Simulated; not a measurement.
# In2Nb2O8, PBE: a self-consistent calculation at fixed positions

Program: an electronic-structure code (development build), plane waves with its own PAW datasets. The cell is strained, with displaced atoms. It was generated, and needn't be a real material.

## Input

Lengths are in Å, energies in eV and positions fractional. Keys for the starting density, mixing and convergence are left out.

```yaml
crystal:
  lattice:
    - [5.202885, -0.095183, -0.018964]
    - [-0.106783, 5.730285, 0.075437]
    - [-0.114275, 0.064962, 4.833254]
  atoms:
    - { symbol: In, position: [0.244985, 0.320987, 0.51214] }
    - { symbol: In, position: [0.750586, 0.676639, 0.501717] }
    - { symbol: Nb, position: [0.260577, 0.820965, 0.000284] }
    - { symbol: Nb, position: [0.744, 0.188985, 0.997584] }
    - { symbol: O, position: [0.91349, 0.373406, 0.261883] }
    - { symbol: O, position: [0.599678, 0.375948, 0.733864] }
    - { symbol: O, position: [0.117212, 0.616317, 0.731808] }
    - { symbol: O, position: [0.409481, 0.604964, 0.264795] }
    - { symbol: O, position: [0.439311, 0.097712, 0.221073] }
    - { symbol: O, position: [0.074689, 0.100859, 0.777603] }
    - { symbol: O, position: [0.553859, 0.894202, 0.766117] }
    - { symbol: O, position: [0.942525, 0.890312, 0.221726] }
kpoints:
  mp_grid: { grid: [4, 3, 4], shift: [0.0, 0.5, 0.5] }
magnetization:
  spin_polarized: false
scf:
  occupations: { method: fermi_dirac }
  lower_state_search: "off"
hamiltonian:
  pseudopotentials: { kind: paw }
  xc: pbe
basis:
  ecutwfc: 420
```

## Result

- Free energy: -24845.9346 eV per cell, -2070.4945 eV per atom (its zero depends on the PAW datasets)
- Energy extrapolated to zero smearing: -24845.9346 eV per cell
- Valence electrons: 100
- k-points at the start of the run: 24
- Spin: not polarised

Electrons near each atom are the smooth valence density's integral over a sphere (radii in Å: In 1.40, Nb 1.40, O 0.95). The spheres may overlap, only waves up to 11 Å⁻¹ are summed, and the values aren't ionic charges.

| Atom | Electrons |
|---|---|
| In 1 | 11.81 |
| In 2 | 11.65 |
| Nb 3 | 11.98 |
| Nb 4 | 12.06 |
| O 5 | 5.77 |
| O 6 | 5.84 |
| O 7 | 5.77 |
| O 8 | 5.77 |
| O 9 | 5.74 |
| O 10 | 5.76 |
| O 11 | 5.75 |
| O 12 | 5.73 |

Long-wave Fourier components of the smooth valence density, as its integral over the cell times exp(-iG·r), in electrons:

| h k l | d, Å | Re | Im |
|---|---|---|---|
| 0 1 0 | 5.726 | 0.32 | -0.59 |
| 1 0 0 | 5.198 | -1.17 | -1.38 |
| 0 0 1 | 4.832 | 0.36 | 1.01 |
| 1 -1 0 | 3.920 | -2.69 | 0.16 |
| 1 1 0 | 3.781 | 1.97 | -1.15 |
| 0 1 1 | 3.741 | 18.5 | -0.40 |
| 0 1 -1 | 3.646 | 17.3 | -0.36 |
| 1 0 -1 | 3.587 | -2.06 | 0.62 |
| 1 0 1 | 3.493 | 0.49 | -0.82 |
| 1 -1 -1 | 3.102 | -24.8 | -0.53 |
| 1 -1 1 | 2.989 | -24.3 | -0.98 |
| 1 1 -1 | 2.981 | 23.8 | -0.28 |
| 1 1 1 | 2.975 | 24.0 | -0.55 |
| 0 2 0 | 2.863 | -11.3 | 0.78 |

This state isn't known to be the ground state.
